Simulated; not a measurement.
# Sc2Fe2O6, PBE: a self-consistent calculation at fixed positions

Program: an electronic-structure code (development build), plane waves with its own PAW datasets. The cell matches entry 4122825 of the Crystallography Open Database, at 0.985 times its volume per atom.

## Input

Lengths are in Å, energies in eV and positions fractional. Keys for the starting density, mixing and convergence are left out.

```yaml
crystal:
  lattice:
    - [2.585007, 4.477362, 0.0]
    - [-2.585007, 4.477362, 0.0]
    - [0.0, -2.984905, 4.621486]
  atoms:
    - { symbol: Sc, position: [0.2105, 0.2105, 0.6315] }
    - { symbol: Sc, position: [0.7105, 0.7105, 0.1315] }
    - { symbol: Fe, position: [0.0, 0.0, 0.0] }
    - { symbol: Fe, position: [0.5, 0.5, 0.5] }
    - { symbol: O, position: [0.1205, 0.3997, 0.3135] }
    - { symbol: O, position: [0.7933, 0.1205, 0.3135] }
    - { symbol: O, position: [0.3997, 0.7933, 0.3135] }
    - { symbol: O, position: [0.2933, 0.8997, 0.8135] }
    - { symbol: O, position: [0.8997, 0.6205, 0.8135] }
    - { symbol: O, position: [0.6205, 0.2933, 0.8135] }
kpoints:
  mp_grid: { grid: [4, 4, 4], shift: [0.0, 0.0, 0.0] }
magnetization:
  spin_polarized: false
scf:
  occupations: { method: fermi_dirac }
  lower_state_search: "off"
hamiltonian:
  pseudopotentials: { kind: paw }
  xc: pbe
basis:
  ecutwfc: 420
```

## Result

- Free energy: -16644.3475 eV per cell, -1664.4347 eV per atom (its zero depends on the PAW datasets)
- Energy extrapolated to zero smearing: -16644.1559 eV per cell
- Valence electrons: 90
- k-points at the start of the run: 13
- Spin: not polarised

Electrons near each atom are the smooth valence density's integral over a sphere (radii in Å: Sc 1.40, Fe 1.40, O 0.95). The spheres may overlap, only waves up to 11 Å⁻¹ are summed, and the values aren't ionic charges.

| Atom | Electrons |
|---|---|
| Sc 1 | 10.13 |
| Sc 2 | 10.13 |
| Fe 3 | 16.09 |
| Fe 4 | 16.09 |
| O 5 | 5.70 |
| O 6 | 5.70 |
| O 7 | 5.70 |
| O 8 | 5.70 |
| O 9 | 5.70 |
| O 10 | 5.70 |

Long-wave Fourier components of the smooth valence density, as its integral over the cell times exp(-iG·r), in electrons:

| h k l | d, Å | Re | Im |
|---|---|---|---|
| 1 1 0 | 3.761 | 14.3 | -10.0 |
| 0 1 -1 | 3.761 | 14.3 | 10.0 |
| 1 0 -1 | 3.761 | 14.3 | 10.0 |
| 1 1 -2 | 2.741 | 24.7 | -9.39 |
| 0 1 1 | 2.741 | 24.7 | 9.39 |
| 1 0 1 | 2.741 | 24.7 | 9.39 |
| 1 2 -1 | 2.585 | 20.2 | 0.00 |
| 1 -1 0 | 2.585 | 20.2 | 0.00 |
| 2 1 -1 | 2.585 | 20.2 | 0.00 |
| 0 0 2 | 2.311 | 3.20 | 5.71 |
| 1 2 0 | 2.256 | 16.1 | -6.79 |
| 1 2 -2 | 2.256 | -16.1 | -6.79 |
| 1 -1 1 | 2.256 | 16.1 | -6.79 |
| 1 -1 -1 | 2.256 | -16.1 | -6.79 |

This state isn't known to be the ground state.
